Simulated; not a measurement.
# Hf2Si4, a composed functional: a self-consistent calculation at fixed positions

Program: an electronic-structure code (development build), plane waves with its own PAW datasets. The cell is a known structure type with other elements put in, at an estimated volume, with no exact symmetry. It was generated, and needn't be a real material.

## Input

Lengths are in Å, energies in eV and positions fractional. Keys for the starting density, mixing and convergence are left out.

```yaml
crystal:
  lattice:
    - [3.82125916, 0.02794168, -0.00376712]
    - [1.85569052, -7.26458728, 0.10507489]
    - [0.00373181, 0.05388984, -3.68316494]
  atoms:
    - { symbol: Hf, position: [0.110733, 0.799901, 0.744564] }
    - { symbol: Hf, position: [0.892818, 0.189599, 0.304557] }
    - { symbol: Si, position: [0.815234, 0.469905, 0.783613] }
    - { symbol: Si, position: [0.290686, 0.477407, 0.235142] }
    - { symbol: Si, position: [0.380565, 0.147022, 0.721851] }
    - { symbol: Si, position: [0.576043, 0.84596, 0.269096] }
kpoints:
  mp_grid: { grid: [5, 3, 5], shift: [0.5, 0.0, 0.5] }
magnetization:
  spin_polarized: false
scf:
  occupations: { method: cold, width: 0.2219 }
  lower_state_search: "off"
hamiltonian:
  pseudopotentials: { kind: paw }
  xc: { exchange: { rpbe: 0.57, b88: 0.43 }, correlation: pbe }
basis:
  ecutwfc: 420
```

## Result

- Free energy: -34043.9964 eV per cell, -5673.9994 eV per atom (its zero depends on the PAW datasets)
- Energy extrapolated to zero smearing: -34043.9918 eV per cell
- Valence electrons: 68
- k-points at the start of the run: 38
- Spin: not polarised

Electrons near each atom are the smooth valence density's integral over a sphere (radii in Å: Hf 1.40, Si 1.40). The spheres may overlap, only waves up to 11 Å⁻¹ are summed, and the values aren't ionic charges.

| Atom | Electrons |
|---|---|
| Hf 1 | 24.05 |
| Hf 2 | 24.27 |
| Si 3 | 3.40 |
| Si 4 | 3.36 |
| Si 5 | 3.58 |
| Si 6 | 3.46 |

Long-wave Fourier components of the smooth valence density, as its integral over the cell times exp(-iG·r), in electrons:

| h k l | d, Å | Re | Im |
|---|---|---|---|
| 0 1 0 | 7.276 | 13.7 | -0.46 |
| 1 0 0 | 3.709 | 27.9 | -0.78 |
| 1 1 0 | 3.682 | 30.2 | 0.18 |
| 0 0 1 | 3.682 | -7.36 | 1.04 |
| 0 2 0 | 3.638 | -27.9 | -0.93 |
| 0 1 -1 | 3.325 | 28.3 | 5.88 |
| 0 1 1 | 3.247 | -34.3 | 4.49 |
| 1 -1 0 | 3.023 | -11.9 | 0.62 |
| 1 2 0 | 2.980 | -7.22 | -0.55 |
| 0 2 -1 | 2.627 | 22.8 | 5.41 |
| 1 0 1 | 2.625 | 14.5 | -1.83 |
| 1 1 -1 | 2.611 | 9.90 | 2.19 |
| 1 0 -1 | 2.601 | -23.1 | -3.80 |
| 1 1 1 | 2.596 | -19.6 | 2.42 |

This state isn't known to be the ground state.
